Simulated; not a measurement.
# Au2, PBE0: a self-consistent calculation at fixed positions

Program: an electronic-structure code (development build), plane waves with its own PAW datasets. The cell is a known structure type with other elements put in, then strained and with its atoms displaced. It was generated, and needn't be a real material.

## Input

Lengths are in Å, energies in eV and positions fractional. Keys for the starting density, mixing and convergence are left out.

```yaml
crystal:
  lattice:
    - [2.88028, 0.001982, 0.006108]
    - [-1.438424, 2.489155, -0.003535]
    - [0.011339, -0.001031, 5.337975]
  atoms:
    - { symbol: Au, position: [0.354462, 0.618482, 0.274782] }
    - { symbol: Au, position: [0.586904, 0.158395, 0.725328] }
kpoints:
  mp_grid: { grid: [5, 5, 2], shift: [0, 0, 0] }
magnetization:
  spin_polarized: false
scf:
  occupations: { method: fermi_dirac, width: 0.1461 }
hamiltonian:
  pseudopotentials: { kind: paw }
  xc: pbe0
basis:
  ecutwfc: 420
```

## Result

The hybrid ran on the mesh above. Its free energy and density were then corrected to a 7×7×4 mesh, by adding the change that a PBE run showed between the two meshes.

- Free energy: -26298.5901 eV per cell, -13149.2950 eV per atom (its zero depends on the PAW datasets)
- Valence electrons: 38
- k-points at the start of the run: 26
- Spin: not polarised

Electrons near each atom are the smooth valence density's integral over a sphere (radii in Å: Au 1.40). The spheres may overlap, only waves up to 11 Å⁻¹ are summed, and the values aren't ionic charges.

| Atom | Electrons |
|---|---|
| Au 1 | 17.79 |
| Au 2 | 17.79 |

Long-wave Fourier components of the smooth valence density, as its integral over the cell times exp(-iG·r), in electrons:

| h k l | d, Å | Re | Im |
|---|---|---|---|
| 0 0 1 | 5.338 | -4.99 | 0.00 |
| 0 0 2 | 2.669 | -19.9 | 0.01 |
| 1 0 0 | 2.495 | -14.2 | -2.64 |
| 1 -1 0 | 2.492 | -9.58 | 5.45 |
| 0 1 0 | 2.490 | -1.84 | -1.55 |
| 1 0 1 | 2.263 | -9.12 | -1.70 |
| 1 -1 1 | 2.261 | 13.4 | -7.63 |
| 1 0 -1 | 2.257 | 13.0 | 2.42 |
| 0 1 -1 | 2.257 | -12.5 | -10.6 |
| 0 1 1 | 2.256 | 13.0 | 11.0 |
| 1 -1 -1 | 2.255 | -10.7 | 6.10 |
| 1 0 2 | 1.826 | 10.8 | 2.00 |
| 1 -1 2 | 1.825 | 3.02 | -1.72 |
| 0 1 -2 | 1.821 | 3.88 | 3.28 |

This state isn't known to be the ground state.
